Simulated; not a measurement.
# S4GeHgCu2, PBE: a self-consistent calculation at fixed positions

Program: an electronic-structure code (development build), plane waves with its own PAW datasets. The cell is a crystal's, with a point defect. It was generated, and needn't be a real material.

## Input

Lengths are in Å, energies in eV and positions fractional. Keys for the starting density, mixing and convergence are left out.

```yaml
crystal:
  lattice:
    - [-0.092642, 5.509821, -0.219863]
    - [5.771763, -0.092642, -0.001945]
    - [2.841429, 2.919792, -5.31291]
  atoms:
    - { symbol: S, position: [0.453866, 0.397468, 0.703835] }
    - { symbol: S, position: [0.555463, 0.134952, 0.29938] }
    - { symbol: S, position: [0.865179, 0.867346, 0.713545] }
    - { symbol: S, position: [0.184803, 0.57841, 0.250319] }
    - { symbol: Ge, position: [0.507653, 0.499218, 0.007332] }
    - { symbol: Hg, position: [0.984687, 0.022242, 0.990638] }
    - { symbol: Cu, position: [0.784052, 0.241056, 0.486268] }
    - { symbol: Cu, position: [0.253805, 0.751338, 0.491396] }
kpoints:
  mp_grid: { grid: [4, 4, 4], shift: [0.0, 0.0, 0.0] }
magnetization:
  spin_polarized: false
scf:
  occupations: { method: fermi_dirac, width: 0.0662 }
  lower_state_search: "off"
hamiltonian:
  pseudopotentials: { kind: paw }
  xc: pbe
basis:
  ecutwfc: 420
```

## Result

- Free energy: -34968.2593 eV per cell, -4371.0324 eV per atom (its zero depends on the PAW datasets)
- Energy extrapolated to zero smearing: -34968.2563 eV per cell
- Valence electrons: 96
- k-points at the start of the run: 36
- Spin: not polarised

Electrons near each atom are the smooth valence density's integral over a sphere (radii in Å: S 1.32, Ge 1.40, Hg 1.40, Cu 1.40). The spheres may overlap, only waves up to 11 Å⁻¹ are summed, and the values aren't ionic charges.

| Atom | Electrons |
|---|---|
| S 1 | 5.32 |
| S 2 | 5.42 |
| S 3 | 5.45 |
| S 4 | 5.63 |
| Ge 5 | 13.40 |
| Hg 6 | 18.46 |
| Cu 7 | 18.79 |
| Cu 8 | 18.67 |

Long-wave Fourier components of the smooth valence density, as its integral over the cell times exp(-iG·r), in electrons:

| h k l | d, Å | Re | Im |
|---|---|---|---|
| 0 0 1 | 5.189 | -9.27 | -2.07 |
| 0 1 1 | 5.048 | 0.80 | 0.67 |
| 0 1 0 | 5.037 | 4.14 | -2.96 |
| 1 0 1 | 5.026 | -0.94 | 3.93 |
| 1 0 0 | 4.702 | 4.09 | 1.21 |
| 1 -1 0 | 4.046 | -5.13 | 6.84 |
| 1 1 1 | 3.915 | -5.98 | 0.01 |
| 1 -1 1 | 3.283 | 53.5 | 12.0 |
| 1 1 2 | 3.218 | 53.4 | -10.2 |
| 1 -1 -1 | 3.106 | 48.9 | -13.0 |
| 1 1 0 | 3.040 | 51.9 | 6.20 |
| 1 0 2 | 3.040 | 6.13 | 3.78 |
| 0 1 2 | 2.971 | 6.96 | 2.17 |
| 0 1 -1 | 2.963 | 2.88 | -2.71 |

This state isn't known to be the ground state.
